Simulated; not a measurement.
# H6CdPt, PBE: a self-consistent calculation at fixed positions

Program: an electronic-structure code (development build), plane waves with its own PAW datasets. The cell is a known structure type with other elements put in, then strained and with its atoms displaced. It was generated, and needn't be a real material.

## Input

Lengths are in Å, energies in eV and positions fractional. Keys for the starting density, mixing and convergence are left out.

```yaml
crystal:
  lattice:
    - [4.603737, -0.011809, -0.066202]
    - [-2.312095, 4.027835, 0.075399]
    - [-2.368327, 1.393065, 4.468663]
  atoms:
    - { symbol: H, position: [0.252961, 0.053696, 0.8079] }
    - { symbol: H, position: [0.902865, 0.353834, 0.805312] }
    - { symbol: H, position: [0.602278, 0.742748, 0.737154] }
    - { symbol: H, position: [0.72998, 0.905693, 0.243197] }
    - { symbol: H, position: [0.100516, 0.63476, 0.185914] }
    - { symbol: H, position: [0.402732, 0.217761, 0.252505] }
    - { symbol: Cd, position: [0.555257, 0.494968, 0.52202] }
    - { symbol: Pt, position: [0.07847, 0.017252, 0.014567] }
kpoints:
  mp_grid: { grid: [5, 5, 4], shift: [0.0, 0.5, 0.5] }
magnetization:
  spin_polarized: false
scf:
  occupations: { method: fermi_dirac }
  lower_state_search: "off"
hamiltonian:
  pseudopotentials: { kind: paw }
  xc: pbe
basis:
  ecutwfc: 420
```

## Result

- Free energy: -20870.0951 eV per cell, -2608.7619 eV per atom (its zero depends on the PAW datasets)
- Energy extrapolated to zero smearing: -20870.0840 eV per cell
- Valence electrons: 44
- k-points at the start of the run: 50
- Spin: not polarised

Electrons near each atom are the smooth valence density's integral over a sphere (radii in Å: H 0.66, Cd 1.40, Pt 1.40). The spheres may overlap, only waves up to 11 Å⁻¹ are summed, and the values aren't ionic charges.

| Atom | Electrons |
|---|---|
| H 1 | 0.76 |
| H 2 | 0.70 |
| H 3 | 0.60 |
| H 4 | 0.60 |
| H 5 | 0.71 |
| H 6 | 0.71 |
| Cd 7 | 18.81 |
| Pt 8 | 17.25 |

Long-wave Fourier components of the smooth valence density, as its integral over the cell times exp(-iG·r), in electrons:

| h k l | d, Å | Re | Im |
|---|---|---|---|
| 0 0 1 | 4.419 | -1.25 | 0.93 |
| 1 -1 -1 | 3.870 | -2.64 | -0.46 |
| 0 1 0 | 3.826 | -1.94 | -1.66 |
| 1 0 0 | 3.803 | -3.13 | -0.86 |
| 0 1 1 | 3.470 | 26.6 | -4.30 |
| 1 0 -1 | 3.438 | 26.0 | -8.22 |
| 1 -1 0 | 3.374 | 24.3 | -9.87 |
| 1 -1 -2 | 2.598 | 20.5 | -3.30 |
| 0 1 -1 | 2.532 | 20.2 | 1.87 |
| 1 0 1 | 2.531 | 18.0 | -10.6 |
| 1 -2 -1 | 2.321 | 16.6 | -4.20 |
| 1 1 0 | 2.312 | 15.6 | -8.11 |
| 2 -1 -1 | 2.301 | 13.0 | -11.6 |
| 0 1 2 | 2.235 | -2.54 | 0.65 |

This state isn't known to be the ground state.
